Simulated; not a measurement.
# O2BaSm, a composed functional: a self-consistent calculation at fixed positions

Program: an electronic-structure code (development build), plane waves with its own PAW datasets. The cell is a known structure type with other elements put in, at an estimated volume. It was generated, and needn't be a real material.

## Input

Lengths are in Å, energies in eV and positions fractional. Keys for the starting density, mixing and convergence are left out.

```yaml
crystal:
  lattice:
    - [1.771894, 3.069008, 0.0]
    - [-1.771894, 3.069008, 0.0]
    - [0.0, -2.046002, 6.423836]
  atoms:
    - { symbol: O, position: [0.22, 0.22, 0.66] }
    - { symbol: O, position: [0.78, 0.78, 0.34] }
    - { symbol: Ba, position: [0.0, 0.0, 0.0] }
    - { symbol: Sm, position: [0.5, 0.5, 0.5] }
kpoints:
  mp_grid: { grid: [6, 6, 3], shift: [0.0, 0.0, 0.5] }
magnetization:
  spin_polarized: false
scf:
  occupations: { method: cold, width: 0.2387 }
  lower_state_search: "off"
hamiltonian:
  pseudopotentials: { kind: paw }
  xc:
    exchange: { pbe: { weight: 1.0, kappa: 1.056, mu: 0.1591 } }
    correlation: pbe
basis:
  ecutwfc: 420
```

## Result

- Free energy: -15196.2541 eV per cell, -3799.0635 eV per atom (its zero depends on the PAW datasets)
- Energy extrapolated to zero smearing: -15196.1549 eV per cell
- Valence electrons: 38
- k-points at the start of the run: 34
- Spin: not polarised

Electrons near each atom are the smooth valence density's integral over a sphere (radii in Å: O 0.95, Ba 1.40, Sm 1.40). The spheres may overlap, only waves up to 11 Å⁻¹ are summed, and the values aren't ionic charges.

| Atom | Electrons |
|---|---|
| O 1 | 5.64 |
| O 2 | 5.64 |
| Ba 3 | 7.49 |
| Sm 4 | 13.99 |

Long-wave Fourier components of the smooth valence density, as its integral over the cell times exp(-iG·r), in electrons:

| h k l | d, Å | Re | Im |
|---|---|---|---|
| 0 0 1 | 6.424 | -12.1 | 0.00 |
| 0 0 2 | 3.212 | 9.16 | 0.00 |
| 0 1 0 | 3.031 | -3.64 | 0.00 |
| 1 0 0 | 3.031 | -3.64 | 0.00 |
| 1 1 -1 | 3.031 | -3.64 | 0.00 |
| 0 1 -1 | 2.924 | 3.42 | 0.00 |
| 1 0 -1 | 2.924 | 3.42 | 0.00 |
| 1 1 0 | 2.924 | 3.42 | 0.00 |
| 1 0 1 | 2.588 | 15.8 | 0.00 |
| 0 1 1 | 2.588 | 15.8 | 0.00 |
| 1 1 -2 | 2.588 | 15.8 | 0.00 |
| 0 1 -2 | 2.401 | 1.36 | 0.00 |
| 1 0 -2 | 2.401 | 1.36 | 0.00 |
| 1 1 1 | 2.401 | 1.36 | 0.00 |

This state isn't known to be the ground state.
